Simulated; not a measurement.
# As2Sb2C8, r2SCAN: a self-consistent calculation at fixed positions

Program: an electronic-structure code (development build), plane waves with its own PAW datasets. The cell is a known structure type with other elements put in, at an estimated volume, with no exact symmetry. It was generated, and needn't be a real material.

## Input

Lengths are in Å, energies in eV and positions fractional. Keys for the starting density, mixing and convergence are left out.

```yaml
crystal:
  lattice:
    - [4.77189235, 0.01768817, 0.05614052]
    - [0.02555091, 6.86044213, -0.0092582]
    - [-0.26506548, -0.00829343, 5.32578422]
  atoms:
    - { symbol: As, position: [0.710356, 0.250767, 0.110179] }
    - { symbol: As, position: [0.280622, 0.750157, 0.890797] }
    - { symbol: Sb, position: [0.203267, 0.255513, 0.669927] }
    - { symbol: Sb, position: [0.793443, 0.750624, 0.330285] }
    - { symbol: C, position: [0.835173, 0.245672, 0.814562] }
    - { symbol: C, position: [0.168642, 0.752592, 0.180108] }
    - { symbol: C, position: [0.361876, 0.251951, 0.036047] }
    - { symbol: C, position: [0.636604, 0.752661, 0.965843] }
    - { symbol: C, position: [0.810426, 0.06653, 0.28112] }
    - { symbol: C, position: [0.191992, 0.5623, 0.709766] }
    - { symbol: C, position: [0.194339, 0.931634, 0.715431] }
    - { symbol: C, position: [0.802485, 0.437981, 0.289019] }
kpoints:
  mp_grid: { grid: [4, 3, 4], shift: [0.5, 0.5, 0.5] }
magnetization:
  spin_polarized: false
scf:
  occupations: { method: fermi_dirac }
  lower_state_search: "off"
hamiltonian:
  pseudopotentials: { kind: paw }
  xc: r2scan
basis:
  ecutwfc: 500
```

## Result

- Free energy: -24698.2475 eV per cell, -2058.1873 eV per atom (its zero depends on the PAW datasets)
- Energy extrapolated to zero smearing: -24698.1119 eV per cell
- Valence electrons: 92
- k-points at the start of the run: 24
- Spin: not polarised

Electrons near each atom are the smooth valence density's integral over a sphere (radii in Å: As 1.40, Sb 1.40, C 1.06). The spheres may overlap, only waves up to 11 Å⁻¹ are summed, and the values aren't ionic charges.

| Atom | Electrons |
|---|---|
| As 1 | 16.72 |
| As 2 | 16.79 |
| Sb 3 | 13.51 |
| Sb 4 | 13.47 |
| C 5 | 3.92 |
| C 6 | 3.99 |
| C 7 | 3.86 |
| C 8 | 3.80 |
| C 9 | 3.92 |
| C 10 | 3.89 |
| C 11 | 3.94 |
| C 12 | 3.88 |

Long-wave Fourier components of the smooth valence density, as its integral over the cell times exp(-iG·r), in electrons:

| h k l | d, Å | Re | Im |
|---|---|---|---|
| 0 1 0 | 6.860 | -0.37 | 0.05 |
| 0 0 1 | 5.329 | 14.3 | -0.07 |
| 1 0 0 | 4.769 | 4.74 | -0.16 |
| 0 1 -1 | 4.214 | -3.25 | 0.37 |
| 0 1 1 | 4.202 | 4.12 | -0.21 |
| 1 1 0 | 3.929 | 7.09 | 0.74 |
| 1 -1 0 | 3.902 | -7.01 | 0.00 |
| 1 0 -1 | 3.622 | -44.9 | -0.89 |
| 1 0 1 | 3.488 | 25.1 | 0.42 |
| 0 2 0 | 3.430 | -44.1 | 1.00 |
| 1 1 -1 | 3.213 | 12.9 | 0.52 |
| 1 -1 -1 | 3.193 | -11.8 | -0.24 |
| 1 1 1 | 3.114 | 29.6 | 0.29 |
| 1 -1 1 | 3.105 | -30.1 | -0.96 |

This state isn't known to be the ground state.
